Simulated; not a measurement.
# Ni3Ga3Be8B2, r2SCAN: a self-consistent calculation at fixed positions

Program: an electronic-structure code (development build), plane waves with its own PAW datasets. The cell is a stack of two films. It was generated, and needn't be a real material.

## Input

Lengths are in Å, energies in eV and positions fractional. Keys for the starting density, mixing and convergence are left out.

```yaml
crystal:
  lattice:
    - [3.171265, 0.002636, 0.010182]
    - [-0.003149, -3.796908, 0.037975]
    - [0.043861, -0.136945, 13.734262]
  atoms:
    - { symbol: Ni, position: [0.978847, 0.608858, 0.082665] }
    - { symbol: Ni, position: [0.005392, 0.124607, 0.242524] }
    - { symbol: Ni, position: [0.990021, 0.622476, 0.400668] }
    - { symbol: Ga, position: [0.493181, 0.116774, 0.081036] }
    - { symbol: Ga, position: [0.493852, 0.627069, 0.245346] }
    - { symbol: Ga, position: [0.502057, 0.12565, 0.405567] }
    - { symbol: Be, position: [0.455606, 0.700174, 0.788461] }
    - { symbol: Be, position: [0.946618, 0.207467, 0.796201] }
    - { symbol: Be, position: [0.94831, 0.686281, 0.538878] }
    - { symbol: Be, position: [0.461027, 0.190374, 0.55833] }
    - { symbol: B, position: [0.948401, 0.680068, 0.872087] }
    - { symbol: B, position: [0.456626, 0.200997, 0.707614] }
    - { symbol: Be, position: [0.442795, 0.683633, 0.936225] }
    - { symbol: Be, position: [0.94631, 0.207387, 0.942017] }
    - { symbol: Be, position: [0.946032, 0.205849, 0.641767] }
    - { symbol: Be, position: [0.451798, 0.699006, 0.648378] }
kpoints:
  mp_grid: { grid: [6, 5, 2], shift: [0.5, 0.0, 0.0] }
magnetization:
  spin_polarized: false
scf:
  occupations: { method: fermi_dirac }
  lower_state_search: "off"
hamiltonian:
  pseudopotentials: { kind: paw }
  xc: r2scan
basis:
  ecutwfc: 500
```

## Result

- Free energy: -29963.7816 eV per cell, -1872.7364 eV per atom (its zero depends on the PAW datasets)
- Energy extrapolated to zero smearing: -29963.6956 eV per cell
- Valence electrons: 115
- k-points at the start of the run: 30
- Spin: not polarised

Electrons near each atom are the smooth valence density's integral over a sphere (radii in Å: Ni 1.38, Ga 1.40, Be 1.31, B 1.15). The spheres may overlap, only waves up to 11 Å⁻¹ are summed, and the values aren't ionic charges.

| Atom | Electrons |
|---|---|
| Ni 1 | 17.72 |
| Ni 2 | 17.70 |
| Ni 3 | 17.89 |
| Ga 4 | 12.29 |
| Ga 5 | 12.22 |
| Ga 6 | 12.30 |
| Be 7 | 2.47 |
| Be 8 | 2.35 |
| Be 9 | 2.31 |
| Be 10 | 2.40 |
| B 11 | 3.14 |
| B 12 | 3.17 |
| Be 13 | 2.51 |
| Be 14 | 2.08 |
| Be 15 | 2.84 |
| Be 16 | 2.32 |

Long-wave Fourier components of the smooth valence density, as its integral over the cell times exp(-iG·r), in electrons:

| h k l | d, Å | Re | Im |
|---|---|---|---|
| 0 0 1 | 13.732 | 2.58 | -48.8 |
| 0 0 2 | 6.866 | -5.09 | 0.27 |
| 0 0 3 | 4.577 | 4.38 | -22.7 |
| 0 1 0 | 3.796 | -4.66 | 2.44 |
| 0 1 1 | 3.678 | -0.51 | 1.87 |
| 0 1 -1 | 3.640 | -1.97 | 0.47 |
| 0 0 4 | 3.433 | -7.08 | -1.13 |
| 0 1 2 | 3.351 | -10.6 | 4.64 |
| 0 1 -2 | 3.295 | -2.52 | 8.01 |
| 1 0 0 | 3.171 | 13.8 | 1.83 |
| 1 0 1 | 3.094 | 2.49 | -9.61 |
| 1 0 -1 | 3.086 | 1.54 | 11.1 |
| 0 1 3 | 2.951 | 5.34 | 9.30 |
| 0 1 -3 | 2.894 | -8.03 | -9.46 |

This state isn't known to be the ground state.
